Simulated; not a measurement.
# Sn8Y2, PBE: a self-consistent calculation at fixed positions

Program: an electronic-structure code (development build), plane waves with its own PAW datasets. The cell is a known structure type with other elements put in, then strained and with its atoms displaced. It was generated, and needn't be a real material.

## Input

Lengths are in Å, energies in eV and positions fractional. Keys for the starting density, mixing and convergence are left out.

```yaml
crystal:
  lattice:
    - [4.6629, 0.09953, -0.07747]
    - [2.144239, -8.41453, -0.047094]
    - [0.118442, -0.006794, -7.06307]
  atoms:
    - { symbol: Sn, position: [0.178137, 0.629628, 0.90874] }
    - { symbol: Sn, position: [0.808971, 0.393981, 0.483016] }
    - { symbol: Sn, position: [0.763742, 0.418887, 0.03137] }
    - { symbol: Sn, position: [0.174595, 0.595804, 0.554301] }
    - { symbol: Sn, position: [0.633819, 0.770821, 0.752499] }
    - { symbol: Sn, position: [0.39618, 0.171958, 0.216066] }
    - { symbol: Sn, position: [0.975436, 0.969404, 0.006026] }
    - { symbol: Sn, position: [0.980746, 0.998303, 0.484309] }
    - { symbol: "Y", position: [0.355452, 0.229679, 0.769087] }
    - { symbol: "Y", position: [0.639121, 0.770172, 0.199697] }
kpoints:
  mp_grid: { grid: [4, 2, 3], shift: [0.5, 0.0, 0.5] }
magnetization:
  spin_polarized: false
scf:
  occupations: { method: fermi_dirac }
  lower_state_search: "off"
hamiltonian:
  pseudopotentials: { kind: paw }
  xc: pbe
basis:
  ecutwfc: 420
```

## Result

- Free energy: -55891.7802 eV per cell, -5589.1780 eV per atom (its zero depends on the PAW datasets)
- Energy extrapolated to zero smearing: -55891.6911 eV per cell
- Valence electrons: 134
- k-points at the start of the run: 12
- Spin: not polarised

Electrons near each atom are the smooth valence density's integral over a sphere (radii in Å: Sn 1.40, Y 1.40). The spheres may overlap, only waves up to 11 Å⁻¹ are summed, and the values aren't ionic charges.

| Atom | Electrons |
|---|---|
| Sn 1 | 12.50 |
| Sn 2 | 12.22 |
| Sn 3 | 12.21 |
| Sn 4 | 12.42 |
| Sn 5 | 12.32 |
| Sn 6 | 12.16 |
| Sn 7 | 12.27 |
| Sn 8 | 12.10 |
| Y 9 | 8.75 |
| Y 10 | 8.85 |

Long-wave Fourier components of the smooth valence density, as its integral over the cell times exp(-iG·r), in electrons:

| h k l | d, Å | Re | Im |
|---|---|---|---|
| 0 1 0 | 8.458 | -5.08 | 6.42 |
| 0 0 1 | 7.060 | 5.49 | 6.10 |
| 0 1 1 | 5.428 | -10.9 | -5.71 |
| 0 1 -1 | 5.412 | 16.8 | 14.0 |
| 1 0 0 | 4.541 | 10.5 | 5.78 |
| 1 1 0 | 4.441 | 2.05 | 3.83 |
| 0 2 0 | 4.229 | 1.36 | -2.88 |
| 1 0 1 | 3.876 | 0.82 | 4.57 |
| 1 1 1 | 3.816 | -9.89 | 1.41 |
| 1 0 -1 | 3.765 | -14.2 | -1.52 |
| 1 1 -1 | 3.705 | 5.59 | 0.94 |
| 1 -1 0 | 3.670 | 4.58 | -6.60 |
| 0 2 1 | 3.633 | -1.86 | -4.75 |
| 0 2 -1 | 3.623 | -9.28 | 7.08 |

This state isn't known to be the ground state.
